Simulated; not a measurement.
# Se4PdCdBr2, r2SCAN with spin-orbit coupling: a self-consistent calculation at fixed positions

Program: an electronic-structure code (development build), plane waves with its own PAW datasets. The cell is a known structure type with other elements put in, at an estimated volume. It was generated, and needn't be a real material.

## Input

Lengths are in Å, energies in eV and positions fractional. Keys for the starting density, mixing and convergence are left out.

```yaml
crystal:
  lattice:
    - [0.0, 6.117174, 0.0]
    - [6.117174, 0.0, 0.0]
    - [3.058587, 3.058587, -5.979022]
  atoms:
    - { symbol: Se, position: [0.39975, 0.39975, 0.7247] }
    - { symbol: Se, position: [0.60025, 0.12445, 0.2753] }
    - { symbol: Se, position: [0.87555, 0.87555, 0.7247] }
    - { symbol: Se, position: [0.12445, 0.60025, 0.2753] }
    - { symbol: Pd, position: [0.5, 0.5, 0.0], spin: 1, spin_axis: [0.41446, 0.41446, -0.81021] }
    - { symbol: Cd, position: [0.0, 0.0, 0.0] }
    - { symbol: Br, position: [0.75, 0.25, 0.5] }
    - { symbol: Br, position: [0.25, 0.75, 0.5] }
kpoints:
  mp_grid: { grid: [4, 4, 3], shift: [0.0, 0.0, 0.5] }
magnetization:
  noncollinear: true
  spin_orbit: true
scf:
  occupations: { method: fermi_dirac, width: 0.0363 }
hamiltonian:
  pseudopotentials: { kind: paw_fr }
  xc: r2scan
basis:
  ecutwfc: 500
```

## Result

- Free energy: -42712.2742 eV per cell, -5339.0343 eV per atom (its zero depends on the PAW datasets)
- Energy extrapolated to zero smearing: -42712.2616 eV per cell
- Valence electrons: 116
- k-points at the start of the run: 26
- Spin: spinor wavefunctions, with every site's spin moment under 0.01 μB

Electrons near each atom are the smooth valence density's integral over a sphere (radii in Å: Se 1.40, Pd 1.40, Cd 1.40, Br 1.40). The spheres may overlap, only waves up to 11 Å⁻¹ are summed, and the values aren't ionic charges.

| Atom | Electrons |
|---|---|
| Se 1 | 14.91 |
| Se 2 | 14.91 |
| Se 3 | 14.91 |
| Se 4 | 14.91 |
| Pd 5 | 17.11 |
| Cd 6 | 18.56 |
| Br 7 | 6.14 |
| Br 8 | 6.14 |

Long-wave Fourier components of the smooth valence density, as its integral over the cell times exp(-iG·r), in electrons:

| h k l | d, Å | Re | Im |
|---|---|---|---|
| 0 0 1 | 5.979 | 13.8 | 0.00 |
| 0 1 0 | 5.446 | -1.05 | 0.00 |
| 0 1 1 | 5.446 | -1.05 | 0.00 |
| 1 0 0 | 5.446 | -1.05 | 0.00 |
| 1 0 1 | 5.446 | -1.05 | 0.00 |
| 1 1 1 | 4.325 | 22.1 | 0.00 |
| 1 -1 0 | 4.325 | 22.1 | 0.00 |
| 1 1 0 | 3.505 | 34.6 | 46.6 |
| 1 1 2 | 3.505 | 34.6 | -46.6 |
| 1 -1 1 | 3.505 | 34.6 | 46.6 |
| 1 -1 -1 | 3.505 | 34.6 | -46.6 |
| 0 1 2 | 3.340 | 4.74 | 0.00 |
| 0 1 -1 | 3.340 | 4.74 | 0.00 |
| 1 0 2 | 3.340 | 4.74 | 0.00 |

This state isn't known to be the ground state.
